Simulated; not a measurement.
# Si2Zr2O8, r2SCAN: a self-consistent calculation at fixed positions

Program: an electronic-structure code (development build), plane waves with its own PAW datasets. The cell is strained, with displaced atoms. It was generated, and needn't be a real material. It carries a charge of -1 e.

## Input

Lengths are in Å, energies in eV and positions fractional. Keys for the starting density, mixing and convergence are left out.

```yaml
crystal:
  lattice:
    - [-3.424481, 3.319631, 3.057543]
    - [3.38735, -3.312847, 3.009019]
    - [3.445302, 3.333668, -3.050048]
  atoms:
    - { symbol: Si, position: [0.380846, 0.620055, 0.757609] }
    - { symbol: Si, position: [0.644614, 0.390323, 0.242345] }
    - { symbol: Zr, position: [0.84158, 0.130081, 0.75044] }
    - { symbol: Zr, position: [0.117009, 0.851786, 0.228624] }
    - { symbol: O, position: [0.280763, 0.228877, 0.0724] }
    - { symbol: O, position: [0.191449, 0.61998, 0.929791] }
    - { symbol: O, position: [0.643651, 0.20898, 0.423976] }
    - { symbol: O, position: [0.184638, 0.249481, 0.562114] }
    - { symbol: O, position: [0.735072, 0.817785, 0.927417] }
    - { symbol: O, position: [0.79791, 0.725468, 0.422747] }
    - { symbol: O, position: [0.372103, 0.789424, 0.55804] }
    - { symbol: O, position: [0.793127, 0.349045, 0.063974] }
kpoints:
  mp_grid: { grid: [4, 4, 4], shift: [0.0, 0.0, 0.0] }
magnetization:
  spin_polarized: false
scf:
  occupations: { method: fermi_dirac, width: 0.0422 }
  lower_state_search: "off"
hamiltonian:
  pseudopotentials: { kind: paw }
  xc: r2scan
total_charge: -1
basis:
  ecutwfc: 500
```

## Result

- Free energy: -14223.3447 eV per cell, -1185.2787 eV per atom (its zero depends on the PAW datasets)
- Energy extrapolated to zero smearing: -14223.3237 eV per cell
- Valence electrons: 81
- k-points at the start of the run: 36
- Spin: not polarised

Electrons near each atom are the smooth valence density's integral over a sphere (radii in Å: Si 1.40, Zr 1.40, O 0.95). The spheres may overlap, only waves up to 11 Å⁻¹ are summed, and the values aren't ionic charges.

| Atom | Electrons |
|---|---|
| Si 1 | 6.97 |
| Si 2 | 8.17 |
| Zr 3 | 10.19 |
| Zr 4 | 10.06 |
| O 5 | 5.87 |
| O 6 | 5.91 |
| O 7 | 5.92 |
| O 8 | 5.83 |
| O 9 | 5.96 |
| O 10 | 5.95 |
| O 11 | 5.92 |
| O 12 | 6.03 |

Long-wave Fourier components of the smooth valence density, as the integral over the cell of the density times exp(-iG·r), in electrons:

| h k l | d, Å | Re | Im |
|---|---|---|---|
| 0 0 1 | 4.781 | 1.23 | -0.82 |
| 1 -1 0 | 4.752 | -2.61 | 1.48 |
| 1 0 -1 | 4.564 | 7.83 | 0.45 |
| 0 1 0 | 4.509 | 5.31 | -0.54 |
| 1 0 0 | 4.488 | 6.40 | 2.32 |
| 0 1 -1 | 4.478 | -7.37 | -1.51 |
| 1 -1 -1 | 3.416 | 21.8 | 0.77 |
| 1 -1 1 | 3.327 | -22.1 | -1.04 |
| 1 1 -1 | 3.033 | -0.01 | 3.99 |
| 1 0 -2 | 2.733 | 5.98 | -0.93 |
| 2 -1 -1 | 2.724 | -6.95 | 1.72 |
| 0 1 1 | 2.712 | -2.87 | 0.66 |
| 1 -2 0 | 2.699 | 2.42 | 0.36 |
| 0 1 -2 | 2.691 | 3.65 | -0.18 |

This state isn't known to be the ground state.
